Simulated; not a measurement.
# Ca3GeO, revPBE with spin-orbit coupling: a self-consistent calculation at fixed positions

Program: an electronic-structure code (development build), plane waves with its own PAW datasets. The cell is strained, with displaced atoms. It was generated, and needn't be a real material.

## Input

Lengths are in Å, energies in eV and positions fractional. Keys for the starting density, mixing and convergence are left out.

```yaml
crystal:
  lattice:
    - [4.677925, 0.048754, -0.023319]
    - [0.048754, 4.639496, -0.00594]
    - [-0.023319, -0.00594, 4.751593]
  atoms:
    - { symbol: Ca, position: [0.508577, 0.986822, 0.016245] }
    - { symbol: Ca, position: [0.984431, 0.499357, 0.990801] }
    - { symbol: Ca, position: [0.947053, 0.049785, 0.527848] }
    - { symbol: Ge, position: [0.504529, 0.508632, 0.510302] }
    - { symbol: O, position: [0.034253, 0.018024, 0.990719] }
kpoints:
  mp_grid: { grid: [4, 4, 4], shift: [0.5, 0.5, 0.5] }
magnetization:
  noncollinear: true
  spin_orbit: true
scf:
  occupations: { method: fermi_dirac, width: 0.074 }
hamiltonian:
  pseudopotentials: { kind: paw_fr }
  xc: revpbe
basis:
  ecutwfc: 420
```

## Result

- Free energy: -10332.4909 eV per cell, -2066.4982 eV per atom (its zero depends on the PAW datasets)
- Energy extrapolated to zero smearing: -10332.4909 eV per cell
- Valence electrons: 50
- k-points at the start of the run: 32
- Spin: spinor wavefunctions, with every site's spin moment under 0.01 μB

Electrons near each atom are the smooth valence density's integral over a sphere (radii in Å: Ca 1.40, Ge 1.40, O 0.95). The spheres may overlap, only waves up to 11 Å⁻¹ are summed, and the values aren't ionic charges.

| Atom | Electrons |
|---|---|
| Ca 1 | 8.58 |
| Ca 2 | 8.58 |
| Ca 3 | 8.60 |
| Ge 4 | 12.89 |
| O 5 | 5.71 |

Long-wave Fourier components of the smooth valence density, as its integral over the cell times exp(-iG·r), in electrons:

| h k l | d, Å | Re | Im |
|---|---|---|---|
| 0 0 1 | 4.751 | 1.01 | 2.10 |
| 1 0 0 | 4.677 | 0.38 | 2.76 |
| 0 1 0 | 4.639 | 0.52 | -1.69 |
| 1 0 -1 | 3.350 | 9.67 | -4.00 |
| 1 1 0 | 3.329 | 8.79 | -3.12 |
| 0 1 -1 | 3.323 | 8.93 | 1.52 |
| 1 0 1 | 3.317 | 8.99 | -0.79 |
| 0 1 1 | 3.315 | 9.67 | 0.87 |
| 1 -1 0 | 3.260 | 7.77 | 3.58 |
| 1 1 -1 | 2.737 | -20.5 | -3.39 |
| 1 1 1 | 2.715 | -20.1 | 0.55 |
| 1 -1 -1 | 2.694 | -18.5 | -5.23 |
| 1 -1 1 | 2.681 | -19.2 | -1.67 |
| 0 0 2 | 2.376 | 25.1 | -2.55 |

This state isn't known to be the ground state.
